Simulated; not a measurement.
# Ta2O2, r2SCAN: a self-consistent calculation at fixed positions

Program: an electronic-structure code (development build), plane waves with its own PAW datasets. The cell is strained, with displaced atoms. It was generated, and needn't be a real material.

## Input

Lengths are in Å, energies in eV and positions fractional. Keys for the starting density, mixing and convergence are left out.

```yaml
crystal:
  lattice:
    - [-4.438256, 2.204307, 2.161929]
    - [2.292482, -0.046818, 2.355454]
    - [2.213118, 2.159742, 0.032546]
  atoms:
    - { symbol: Ta, position: [0.038322, 0.994277, 0.005853] }
    - { symbol: Ta, position: [0.488327, 0.461317, 0.478859] }
    - { symbol: O, position: [0.285772, 0.743698, 0.793393] }
    - { symbol: O, position: [0.767978, 0.213508, 0.295262] }
kpoints:
  mp_grid: { grid: [4, 6, 7], shift: [0.5, 0.0, 0.5] }
magnetization:
  spin_polarized: false
scf:
  occupations: { method: gaussian, width: 0.118 }
  lower_state_search: "off"
hamiltonian:
  pseudopotentials: { kind: paw }
  xc: r2scan
basis:
  ecutwfc: 500
```

## Result

- Free energy: -21024.3901 eV per cell, -5256.0975 eV per atom (its zero depends on the PAW datasets)
- Energy extrapolated to zero smearing: -21024.3824 eV per cell
- Valence electrons: 38
- k-points at the start of the run: 84
- Spin: not polarised

Electrons near each atom are the smooth valence density's integral over a sphere (radii in Å: Ta 1.40, O 0.95). The spheres may overlap, only waves up to 11 Å⁻¹ are summed, and the values aren't ionic charges.

| Atom | Electrons |
|---|---|
| Ta 1 | 11.42 |
| Ta 2 | 11.63 |
| O 3 | 5.93 |
| O 4 | 5.76 |

Long-wave Fourier components of the smooth valence density, as its integral over the cell times exp(-iG·r), in electrons:

| h k l | d, Å | Re | Im |
|---|---|---|---|
| 1 0 0 | 5.082 | -0.83 | -3.08 |
| 0 1 0 | 2.810 | 0.93 | -1.28 |
| 1 -1 -1 | 2.710 | -0.20 | 0.29 |
| 1 -1 0 | 2.662 | 3.43 | -0.11 |
| 0 0 1 | 2.638 | -0.05 | -1.01 |
| 0 1 1 | 2.588 | 2.67 | 3.18 |
| 1 0 -1 | 2.541 | 2.70 | -2.30 |
| 2 0 0 | 2.541 | 2.54 | 0.95 |
| 1 1 0 | 2.296 | 15.6 | 0.26 |
| 2 -1 -1 | 2.234 | 14.7 | -4.28 |
| 1 0 1 | 2.182 | 13.9 | -3.17 |
| 2 -1 0 | 2.072 | -0.40 | -1.58 |
| 1 1 1 | 2.042 | 1.16 | -2.73 |
| 2 0 -1 | 2.027 | 0.39 | -1.60 |

This state isn't known to be the ground state.
